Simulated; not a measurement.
# Tl2Sm2O2, LDA: a self-consistent calculation at fixed positions

Program: an electronic-structure code (development build), plane waves with its own PAW datasets. The cell is a known structure type with other elements put in, at an estimated volume. It was generated, and needn't be a real material.

## Input

Lengths are in Å, energies in eV and positions fractional. Keys for the starting density, mixing and convergence are left out.

```yaml
crystal:
  lattice:
    - [0.0, 3.5146451, 0.0]
    - [6.24599298, -1.75732205, 0.0]
    - [1.73288228, 0.0, -5.85011277]
  atoms:
    - { symbol: Tl, position: [0.362, 0.724, 0.851] }
    - { symbol: Tl, position: [0.638, 0.276, 0.149] }
    - { symbol: Sm, position: [0.128, 0.256, 0.654], spin: 5, spin_axis: [0.25403, 0.44721, -0.85759] }
    - { symbol: Sm, position: [0.872, 0.744, 0.346], spin: 5, spin_axis: [-0.25403, 0.44721, 0.85759] }
    - { symbol: O, position: [0.748, 0.496, 0.76] }
    - { symbol: O, position: [0.252, 0.504, 0.24] }
kpoints:
  mp_grid: { grid: [5, 3, 3], shift: [0.0, 0.0, 0.0] }
magnetization:
  noncollinear: true
  spin_orbit: false
scf:
  occupations: { method: fermi_dirac }
hamiltonian:
  pseudopotentials: { kind: paw }
  xc: lda
basis:
  ecutwfc: 420
```

## Result

- Free energy: -39502.9635 eV per cell, -6583.8273 eV per atom (its zero depends on the PAW datasets)
- Energy extrapolated to zero smearing: -39502.6884 eV per cell
- Valence electrons: 70
- k-points at the start of the run: 23
- Spin: spinor wavefunctions
- Total spin moment of the cell: about (0.0, 12.3, 0.0) μB

Electrons near each atom are the smooth valence density's integral over a sphere (radii in Å: Tl 1.40, Sm 1.40, O 0.95). The spheres may overlap, only waves up to 11 Å⁻¹ are summed, and the values aren't ionic charges. The spin moments are the program's own, under a smooth weight round each atom that overlaps its neighbours', so an atom can show some of a neighbour's spin and they needn't add up to the total.

| Atom | Electrons | Spin moment (x, y, z), μB |
|---|---|---|
| Tl 1 | 11.34 | 0.00, 0.02, 0.00 |
| Tl 2 | 11.34 | 0.00, 0.02, 0.00 |
| Sm 3 | 13.80 | 0.00, 5.43, 0.00 |
| Sm 4 | 13.80 | 0.00, 5.43, 0.00 |
| O 5 | 5.58 | 0.00, 0.06, 0.00 |
| O 6 | 5.58 | 0.00, 0.06, 0.00 |

Long-wave Fourier components of the smooth valence density, as its integral over the cell times exp(-iG·r), in electrons:

| h k l | d, Å | Re | Im |
|---|---|---|---|
| 0 1 0 | 5.989 | -15.7 | 0.00 |
| 0 0 1 | 5.850 | -1.52 | 0.00 |
| 0 1 1 | 4.945 | 2.54 | 0.00 |
| 0 1 -1 | 3.693 | -5.66 | 0.00 |
| 1 0 0 | 3.373 | 3.23 | 0.00 |
| 1 -1 0 | 3.373 | 3.23 | 0.00 |
| 0 2 1 | 3.038 | 4.60 | 0.00 |
| 1 0 1 | 3.028 | -2.22 | 0.00 |
| 1 -1 -1 | 3.028 | -2.22 | 0.00 |
| 0 2 0 | 2.994 | -21.7 | 0.00 |
| 0 1 2 | 2.984 | -19.4 | 0.00 |
| 0 0 2 | 2.925 | -18.8 | 0.00 |
| 1 0 -1 | 2.826 | -20.6 | 0.00 |
| 1 -1 1 | 2.826 | -20.6 | 0.00 |

This state isn't known to be the ground state. An open f shell has many self-consistent states, and a run often ends in a higher one.
